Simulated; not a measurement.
# Cl4Ni2, PBE +U: a self-consistent calculation at fixed positions

Program: an electronic-structure code (development build), plane waves with its own PAW datasets. The cell is a known structure type with other elements put in, at an estimated volume. It was generated, and needn't be a real material.

## Input

Lengths are in Å, energies in eV and positions fractional. Keys for the starting density, mixing and convergence are left out.

```yaml
crystal:
  lattice:
    - [0.0, 6.0252045, 0.0]
    - [-1.73932761, 1.00420439, 5.673574]
    - [1.73932761, 1.00420439, 5.673574]
  atoms:
    - { symbol: Cl, position: [0.3635, 0.9095, 0.9095] }
    - { symbol: Cl, position: [0.8635, 0.4095, 0.4095] }
    - { symbol: Cl, position: [0.1365, 0.5905, 0.5905] }
    - { symbol: Cl, position: [0.6365, 0.0905, 0.0905] }
    - { symbol: Ni, position: [0.0, 0.0, 0.0] }
    - { symbol: Ni, position: [0.5, 0.5, 0.5] }
kpoints:
  mp_grid: { grid: [3, 5, 5], shift: [0.5, 0.5, 0.5] }
magnetization:
  spin_polarized: true
scf:
  occupations: { method: gaussian, width: 0.0271 }
hamiltonian:
  pseudopotentials: { kind: paw }
  xc: pbe
  hubbard:
    projectors: all-electron-ortho-atomic
    sites:
      - { species: Ni, l: d, u_eff: 5.57 }
      - { species: Cl, l: p, u_eff: 0.0 }
    v: [{ species: [Ni, Cl], l: [d, p], v: 0.65, r_cut: 2.707 }]
basis:
  ecutwfc: 420
```

## Result

- Free energy: -15997.3555 eV per cell, -2666.2259 eV per atom (its zero depends on the PAW datasets)
- Energy extrapolated to zero smearing: -15997.3555 eV per cell
- Valence electrons: 64
- k-points at the start of the run: 24
- Spin: collinear
- Total spin moment of the cell: about 4.0 μB

Electrons near each atom are the smooth valence density's integral over a sphere (radii in Å: Cl 1.28, Ni 1.38). The spheres may overlap, only waves up to 11 Å⁻¹ are summed, and the values aren't ionic charges. The spin moments are the program's own, from other spheres that don't overlap.

| Atom | Electrons | Spin moment, μB |
|---|---|---|
| Cl 1 | 6.42 | 0.18 |
| Cl 2 | 6.42 | 0.18 |
| Cl 3 | 6.42 | 0.18 |
| Cl 4 | 6.42 | 0.18 |
| Ni 5 | 17.90 | 1.51 |
| Ni 6 | 17.90 | 1.51 |

Long-wave Fourier components of the smooth valence density, as its integral over the cell times exp(-iG·r), in electrons:

| h k l | d, Å | Re | Im |
|---|---|---|---|
| 0 1 1 | 5.674 | 42.2 | 0.00 |
| 1 0 1 | 2.966 | 24.9 | 0.00 |
| 1 1 0 | 2.966 | 24.9 | 0.00 |
| 2 0 0 | 2.966 | 24.9 | 0.00 |
| 1 0 -1 | 2.840 | 13.8 | 0.00 |
| 1 -1 0 | 2.840 | 13.8 | 0.00 |
| 2 1 1 | 2.840 | 13.8 | 0.00 |
| 0 2 2 | 2.837 | 18.1 | 0.00 |
| 1 1 2 | 2.459 | 32.6 | 0.00 |
| 1 2 1 | 2.459 | 32.6 | 0.00 |
| 2 -1 -1 | 2.459 | 32.6 | 0.00 |
| 2 2 2 | 2.256 | 17.4 | 0.00 |
| 1 -1 -2 | 2.256 | 17.4 | 0.00 |
| 1 -2 -1 | 2.256 | 17.4 | 0.00 |

This state isn't known to be the ground state.
